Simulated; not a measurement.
# CuF3, PBE: a self-consistent calculation at fixed positions

Program: an electronic-structure code (development build), plane waves with its own PAW datasets. The system is an isolated atom, molecule or cluster in a periodic box.

## Input

Lengths are in Å, energies in eV and positions fractional. Keys for the starting density, mixing and convergence are left out.

```yaml
crystal:
  lattice:
    - [11.802341, 0.0, 0.0]
    - [0.0, 11.802341, 0.0]
    - [0.0, 0.0, 11.802341]
  atoms:
    - { symbol: Cu, position: [0.5, 0.5, 0.5] }
    - { symbol: F, position: [0.641010775, 0.5, 0.557929597] }
    - { symbol: F, position: [0.429494612, 0.622118914, 0.557929597] }
    - { symbol: F, position: [0.429494612, 0.377881086, 0.557929597] }
kpoints:
  mp_grid: { grid: [1, 1, 1], shift: [0.0, 0.0, 0.0] }
magnetization:
  spin_polarized: false
scf:
  occupations: { method: fermi_dirac }
  lower_state_search: "off"
hamiltonian:
  pseudopotentials: { kind: paw }
  xc: pbe
basis:
  ecutwfc: 420
```

## Result

- Free energy: -9044.7708 eV per cell, -2261.1927 eV per atom (its zero depends on the PAW datasets)
- Energy extrapolated to zero smearing: -9044.6273 eV per cell
- Valence electrons: 40
- k-points at the start of the run: 1
- Spin: not polarised

Electrons near each atom are the smooth valence density's integral over a sphere (radii in Å: Cu 1.40, F 0.96). The spheres may overlap, only waves up to 11 Å⁻¹ are summed, and the values aren't ionic charges.

| Atom | Electrons |
|---|---|
| Cu 1 | 19.14 |
| F 2 | 6.57 |
| F 3 | 6.57 |
| F 4 | 6.57 |

Long-wave Fourier components of the smooth valence density, as its integral over the cell times exp(-iG·r), in electrons:

| h k l | d, Å | Re | Im |
|---|---|---|---|
| 0 0 1 | 11.802 | -37.9 | 7.63 |
| 0 1 0 | 11.802 | -35.3 | 0.00 |
| 1 0 0 | 11.802 | -35.3 | -0.59 |
| 0 1 1 | 8.345 | 33.5 | -6.10 |
| 0 1 -1 | 8.345 | 33.5 | 6.10 |
| 1 0 1 | 8.345 | 33.7 | -5.56 |
| 1 0 -1 | 8.345 | 33.3 | 6.63 |
| 1 1 0 | 8.345 | 31.0 | -1.09 |
| 1 -1 0 | 8.345 | 31.0 | -1.09 |
| 1 1 1 | 6.814 | -29.3 | 5.75 |
| 1 1 -1 | 6.814 | -30.0 | -3.74 |
| 1 -1 1 | 6.814 | -29.3 | 5.75 |
| 1 -1 -1 | 6.814 | -30.0 | -3.74 |
| 0 0 2 | 5.901 | 32.0 | -13.4 |

This state isn't known to be the ground state.
